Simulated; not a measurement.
# Na4O6Zr2, a composed functional: a self-consistent calculation at fixed positions

Program: an electronic-structure code (development build), plane waves with its own PAW datasets. The cell is a known structure type with other elements put in, then strained and with its atoms displaced. It was generated, and needn't be a real material.

## Input

Lengths are in Å, energies in eV and positions fractional. Keys for the starting density, mixing and convergence are left out.

```yaml
crystal:
  lattice:
    - [2.970839, 4.858895, -0.028408]
    - [2.874284, -4.801066, -0.037259]
    - [2.299652, 0.017249, -5.295747]
  atoms:
    - { symbol: Na, position: [0.747542, 0.257522, 0.764137] }
    - { symbol: Na, position: [0.242135, 0.682922, 0.262397] }
    - { symbol: O, position: [0.451891, 0.018489, 0.53328] }
    - { symbol: O, position: [0.975274, 0.511527, 0.009081] }
    - { symbol: Zr, position: [0.047824, 0.862477, 0.760695] }
    - { symbol: Zr, position: [0.920297, 0.115589, 0.270333] }
    - { symbol: O, position: [0.818985, 0.672566, 0.542095] }
    - { symbol: O, position: [0.317908, 0.185375, 0.997946] }
    - { symbol: O, position: [0.142424, 0.279651, 0.484322] }
    - { symbol: O, position: [0.67761, 0.871697, 0.973286] }
    - { symbol: Na, position: [0.396241, 0.572746, 0.726402] }
    - { symbol: Na, position: [0.513093, 0.360279, 0.281761] }
kpoints:
  mp_grid: { grid: [4, 4, 4], shift: [0.0, 0.5, 0.5] }
magnetization:
  spin_polarized: false
scf:
  occupations: { method: fermi_dirac }
  lower_state_search: "off"
hamiltonian:
  pseudopotentials: { kind: paw }
  xc: { exchange: { slater: 0.28, rpbe: 0.72 }, correlation: lda }
basis:
  ecutwfc: 420
```

## Result

- Free energy: -17784.8840 eV per cell, -1482.0737 eV per atom (its zero depends on the PAW datasets)
- Energy extrapolated to zero smearing: -17784.8840 eV per cell
- Valence electrons: 96
- k-points at the start of the run: 32
- Spin: not polarised

Electrons near each atom are the smooth valence density's integral over a sphere (radii in Å: Na 1.40, O 0.95, Zr 1.40). The spheres may overlap, only waves up to 11 Å⁻¹ are summed, and the values aren't ionic charges.

| Atom | Electrons |
|---|---|
| Na 1 | 8.77 |
| Na 2 | 8.62 |
| O 3 | 5.73 |
| O 4 | 5.77 |
| Zr 5 | 10.33 |
| Zr 6 | 9.96 |
| O 7 | 5.70 |
| O 8 | 5.62 |
| O 9 | 5.80 |
| O 10 | 5.65 |
| Na 11 | 8.65 |
| Na 12 | 9.01 |

Long-wave Fourier components of the smooth valence density, as the integral over the cell of the density times exp(-iG·r), in electrons:

| h k l | d, Å | Re | Im |
|---|---|---|---|
| 0 0 1 | 5.270 | -2.80 | 2.98 |
| 1 -1 0 | 4.829 | 1.44 | 0.42 |
| 1 0 0 | 4.708 | 3.05 | -2.63 |
| 0 1 0 | 4.633 | -1.12 | -4.23 |
| 1 0 1 | 4.379 | -3.70 | 3.00 |
| 0 1 1 | 4.325 | -7.79 | 2.66 |
| 1 -1 -1 | 3.564 | -7.71 | 1.51 |
| 1 -1 1 | 3.556 | 1.80 | -0.14 |
| 1 0 -1 | 3.014 | 8.08 | 2.65 |
| 0 1 -1 | 2.991 | 5.83 | -0.62 |
| 1 1 1 | 2.906 | -0.69 | 2.97 |
| 2 -1 0 | 2.780 | -0.32 | -0.84 |
| 1 0 2 | 2.761 | 1.37 | 2.76 |
| 0 1 2 | 2.749 | 11.7 | 1.42 |

This state isn't known to be the ground state.
